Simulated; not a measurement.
# CSn, a composed functional: a self-consistent calculation at fixed positions

Program: an electronic-structure code (development build), plane waves with its own PAW datasets. The system is an isolated atom, molecule or cluster in a periodic box.

## Input

Lengths are in Å, energies in eV and positions fractional. Keys for the starting density, mixing and convergence are left out.

```yaml
crystal:
  lattice:
    - [11.120446, 0.0, 0.0]
    - [0.0, 11.120446, 0.0]
    - [0.0, 0.0, 11.120446]
  atoms:
    - { symbol: C, position: [0.5, 0.5, 0.38667548], spin: 1.0 }
    - { symbol: Sn, position: [0.5, 0.5, 0.61332452], spin: 1.0 }
kpoints:
  mp_grid: { grid: [1, 1, 1], shift: [0.0, 0.0, 0.0] }
magnetization:
  spin_polarized: true
scf:
  occupations: { method: fermi_dirac }
hamiltonian:
  pseudopotentials: { kind: paw }
  xc:
    exchange: { pbe: { weight: 1.0, kappa: 0.776, mu: 0.2666 } }
    correlation: pbesol
basis:
  ecutwfc: 420
```

## Result

- Free energy: -6317.8357 eV per cell, -3158.9178 eV per atom (its zero depends on the PAW datasets)
- Energy extrapolated to zero smearing: -6317.7904 eV per cell
- Valence electrons: 18
- k-points at the start of the run: 1
- Spin: collinear
- Total spin moment of the cell: about 2.0 μB

Electrons near each atom are the smooth valence density's integral over a sphere (radii in Å: C 1.06, Sn 1.40). The spheres may overlap, only waves up to 11 Å⁻¹ are summed, and the values aren't ionic charges. The spin moments are the program's own, from other spheres that don't overlap.

| Atom | Electrons | Spin moment, μB |
|---|---|---|
| C 1 | 3.03 | 0.94 |
| Sn 2 | 11.97 | 0.12 |

Long-wave Fourier components of the smooth valence density, as its integral over the cell times exp(-iG·r), in electrons:

| h k l | d, Å | Re | Im |
|---|---|---|---|
| 0 0 1 | 11.120 | -12.9 | 5.85 |
| 0 1 0 | 11.120 | -17.1 | 0.00 |
| 1 0 0 | 11.120 | -17.1 | 0.00 |
| 0 1 1 | 7.863 | 12.3 | -5.63 |
| 0 1 -1 | 7.863 | 12.3 | 5.63 |
| 1 0 1 | 7.863 | 12.3 | -5.63 |
| 1 0 -1 | 7.863 | 12.3 | 5.63 |
| 1 1 0 | 7.863 | 16.4 | 0.00 |
| 1 -1 0 | 7.863 | 16.4 | 0.00 |
| 1 1 1 | 6.420 | -11.8 | 5.42 |
| 1 1 -1 | 6.420 | -11.8 | -5.42 |
| 1 -1 1 | 6.420 | -11.8 | 5.42 |
| 1 -1 -1 | 6.420 | -11.8 | -5.42 |
| 0 0 2 | 5.560 | 2.10 | -7.77 |

This state isn't known to be the ground state.
